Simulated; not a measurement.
# URh3, PBE: a self-consistent calculation at fixed positions

Program: an electronic-structure code (development build), plane waves with its own PAW datasets. The cell matches entry 1538854 of the Crystallography Open Database, at 1.035 times its volume per atom.

## Input

Lengths are in Å, energies in eV and positions fractional. Keys for the starting density, mixing and convergence are left out.

```yaml
crystal:
  lattice:
    - [4.042268, 0.0, 0.0]
    - [0.0, 4.042268, 0.0]
    - [0.0, 0.0, 4.042268]
  atoms:
    - { symbol: U, position: [0.0, 0.0, 0.0] }
    - { symbol: Rh, position: [0.0, 0.5, 0.5] }
    - { symbol: Rh, position: [0.5, 0.0, 0.5] }
    - { symbol: Rh, position: [0.5, 0.5, 0.0] }
kpoints:
  mp_grid: { grid: [5, 5, 5], shift: [0.0, 0.0, 0.0] }
magnetization:
  spin_polarized: false
scf:
  occupations: { method: fermi_dirac }
  lower_state_search: "off"
hamiltonian:
  pseudopotentials: { kind: paw }
  xc: pbe
basis:
  ecutwfc: 420
```

## Result

- Free energy: -33301.8934 eV per cell, -8325.4734 eV per atom (its zero depends on the PAW datasets)
- Energy extrapolated to zero smearing: -33301.8084 eV per cell
- Valence electrons: 65
- k-points at the start of the run: 10
- Spin: not polarised

Electrons near each atom are the smooth valence density's integral over a sphere (radii in Å: U 1.40, Rh 1.40). The spheres may overlap, only waves up to 11 Å⁻¹ are summed, and the values aren't ionic charges.

| Atom | Electrons |
|---|---|
| U 1 | 11.09 |
| Rh 2 | 16.37 |
| Rh 3 | 16.37 |
| Rh 4 | 16.37 |

Long-wave Fourier components of the smooth valence density, as the integral over the cell of the density times exp(-iG·r), in electrons:

| h k l | d, Å | Re | Im |
|---|---|---|---|
| 0 0 1 | 4.042 | -4.95 | 0.00 |
| 0 1 0 | 4.042 | -4.95 | 0.00 |
| 1 0 0 | 4.042 | -4.95 | 0.00 |
| 0 1 1 | 2.858 | -5.33 | 0.00 |
| 0 1 -1 | 2.858 | -5.33 | 0.00 |
| 1 0 1 | 2.858 | -5.33 | 0.00 |
| 1 0 -1 | 2.858 | -5.33 | 0.00 |
| 1 1 0 | 2.858 | -5.33 | 0.00 |
| 1 -1 0 | 2.858 | -5.33 | 0.00 |
| 1 1 1 | 2.334 | 27.8 | 0.00 |
| 1 1 -1 | 2.334 | 27.8 | 0.00 |
| 1 -1 1 | 2.334 | 27.8 | 0.00 |
| 1 -1 -1 | 2.334 | 27.8 | 0.00 |
| 0 0 2 | 2.021 | 22.2 | 0.00 |

This state isn't known to be the ground state.
